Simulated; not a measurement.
# Te8Au2Ag2, r2SCAN: a self-consistent calculation at fixed positions

Program: an electronic-structure code (development build), plane waves with its own PAW datasets. The cell matches entry 2310989 of the Crystallography Open Database, at 0.979 times its volume per atom.

## Input

Lengths are in Å, energies in eV and positions fractional. Keys for the starting density, mixing and convergence are left out.

```yaml
crystal:
  lattice:
    - [-3.056333, 0.0, 8.235569]
    - [0.0, 4.457524, 0.0]
    - [-8.895193, 0.0, 0.0]
  atoms:
    - { symbol: Te, position: [0.999, 0.031, 0.701] }
    - { symbol: Te, position: [0.501, 0.031, 0.799] }
    - { symbol: Te, position: [0.001, 0.969, 0.299] }
    - { symbol: Te, position: [0.499, 0.969, 0.201] }
    - { symbol: Au, position: [0.0, 0.0, 0.0] }
    - { symbol: Au, position: [0.5, 0.0, 0.5] }
    - { symbol: Ag, position: [0.25, 0.433, 0.25] }
    - { symbol: Ag, position: [0.75, 0.567, 0.75] }
    - { symbol: Te, position: [0.235, 0.425, 0.958] }
    - { symbol: Te, position: [0.265, 0.425, 0.542] }
    - { symbol: Te, position: [0.765, 0.575, 0.042] }
    - { symbol: Te, position: [0.735, 0.575, 0.458] }
kpoints:
  mp_grid: { grid: [3, 4, 2], shift: [0.5, 0.5, 0.0] }
magnetization:
  spin_polarized: false
scf:
  occupations: { method: methfessel_paxton, width: 0.0401 }
  lower_state_search: "off"
hamiltonian:
  pseudopotentials: { kind: paw }
  xc: r2scan
basis:
  ecutwfc: 500
```

## Result

- Free energy: -97493.9821 eV per cell, -8124.4985 eV per atom (its zero depends on the PAW datasets)
- Energy extrapolated to zero smearing: -97493.9815 eV per cell
- Valence electrons: 204
- k-points at the start of the run: 8
- Spin: not polarised

Electrons near each atom are the smooth valence density's integral over a sphere (radii in Å: Te 1.40, Au 1.40, Ag 1.40). The spheres may overlap, only waves up to 11 Å⁻¹ are summed, and the values aren't ionic charges.

| Atom | Electrons |
|---|---|
| Te 1 | 14.06 |
| Te 2 | 14.06 |
| Te 3 | 14.06 |
| Te 4 | 14.06 |
| Au 5 | 17.93 |
| Au 6 | 17.93 |
| Ag 7 | 18.13 |
| Ag 8 | 18.13 |
| Te 9 | 14.07 |
| Te 10 | 14.07 |
| Te 11 | 14.07 |
| Te 12 | 14.07 |

Long-wave Fourier components of the smooth valence density, as its integral over the cell times exp(-iG·r), in electrons:

| h k l | d, Å | Re | Im |
|---|---|---|---|
| 1 0 1 | 7.256 | 1.94 | 0.00 |
| 1 0 -1 | 5.047 | 40.0 | 0.00 |
| 0 1 0 | 4.457 | 6.10 | 0.00 |
| 0 0 2 | 4.170 | 0.92 | 0.00 |
| 2 0 0 | 4.118 | -0.39 | 0.00 |
| 0 1 1 | 3.931 | 1.65 | 0.00 |
| 0 1 -1 | 3.931 | -1.65 | 0.00 |
| 1 1 0 | 3.920 | -32.4 | 0.00 |
| 1 -1 0 | 3.920 | 32.4 | 0.00 |
| 1 1 1 | 3.798 | 26.9 | 0.00 |
| 1 -1 1 | 3.798 | 26.9 | 0.00 |
| 2 0 2 | 3.628 | -12.1 | 0.00 |
| 1 1 -1 | 3.341 | -4.96 | 0.00 |
| 1 -1 -1 | 3.341 | -4.96 | 0.00 |

This state isn't known to be the ground state.
